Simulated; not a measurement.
# SrRhRb2F6, a composed functional: a self-consistent calculation at fixed positions

Program: an electronic-structure code (development build), plane waves with its own PAW datasets. The cell is a known structure type with other elements put in, at an estimated volume. It was generated, and needn't be a real material.

## Input

Lengths are in Å, energies in eV and positions fractional. Keys for the starting density, mixing and convergence are left out.

```yaml
crystal:
  lattice:
    - [0.0, 4.345921, 4.345921]
    - [4.345921, 0.0, 4.345921]
    - [4.345921, 4.345921, 0.0]
  atoms:
    - { symbol: Sr, position: [0.5, 0.5, 0.5] }
    - { symbol: Rh, position: [0.0, 0.0, 0.0] }
    - { symbol: Rb, position: [0.25, 0.25, 0.25] }
    - { symbol: Rb, position: [0.75, 0.75, 0.75] }
    - { symbol: F, position: [0.766, 0.234, 0.234] }
    - { symbol: F, position: [0.234, 0.766, 0.234] }
    - { symbol: F, position: [0.234, 0.766, 0.766] }
    - { symbol: F, position: [0.766, 0.234, 0.766] }
    - { symbol: F, position: [0.234, 0.234, 0.766] }
    - { symbol: F, position: [0.766, 0.766, 0.234] }
kpoints:
  mp_grid: { grid: [4, 4, 4], shift: [0.0, 0.0, 0.0] }
magnetization:
  spin_polarized: false
scf:
  occupations: { method: fermi_dirac }
  lower_state_search: "off"
hamiltonian:
  pseudopotentials: { kind: paw }
  xc: { exchange: { rpw86: 0.69, slater: 0.31 }, correlation: pbe }
basis:
  ecutwfc: 420
```

## Result

- Free energy: -21246.5522 eV per cell, -2124.6552 eV per atom (its zero depends on the PAW datasets)
- Energy extrapolated to zero smearing: -21246.4544 eV per cell
- Valence electrons: 87
- k-points at the start of the run: 8
- Spin: not polarised

Electrons near each atom are the smooth valence density's integral over a sphere (radii in Å: Sr 1.40, Rh 1.40, Rb 1.40, F 0.96). The spheres may overlap, only waves up to 11 Å⁻¹ are summed, and the values aren't ionic charges.

| Atom | Electrons |
|---|---|
| Sr 1 | 8.26 |
| Rh 2 | 16.54 |
| Rb 3 | 7.44 |
| Rb 4 | 7.44 |
| F 5 | 6.71 |
| F 6 | 6.71 |
| F 7 | 6.71 |
| F 8 | 6.71 |
| F 9 | 6.71 |
| F 10 | 6.71 |

Long-wave Fourier components of the smooth valence density, as its integral over the cell times exp(-iG·r), in electrons:

| h k l | d, Å | Re | Im |
|---|---|---|---|
| 0 0 1 | 5.018 | 10.8 | 0.00 |
| 0 1 0 | 5.018 | 10.8 | 0.00 |
| 1 0 0 | 5.018 | 10.8 | 0.00 |
| 1 1 1 | 5.018 | 10.8 | 0.00 |
| 0 1 1 | 4.346 | 20.9 | 0.00 |
| 1 0 1 | 4.346 | 20.9 | 0.00 |
| 1 1 0 | 4.346 | 20.9 | 0.00 |
| 0 1 -1 | 3.073 | 13.5 | 0.00 |
| 1 0 -1 | 3.073 | 13.5 | 0.00 |
| 1 1 2 | 3.073 | 13.5 | 0.00 |
| 1 2 1 | 3.073 | 13.5 | 0.00 |
| 1 -1 0 | 3.073 | 13.5 | 0.00 |
| 2 1 1 | 3.073 | 13.5 | 0.00 |
| 0 1 2 | 2.621 | 4.53 | 0.00 |

This state isn't known to be the ground state.
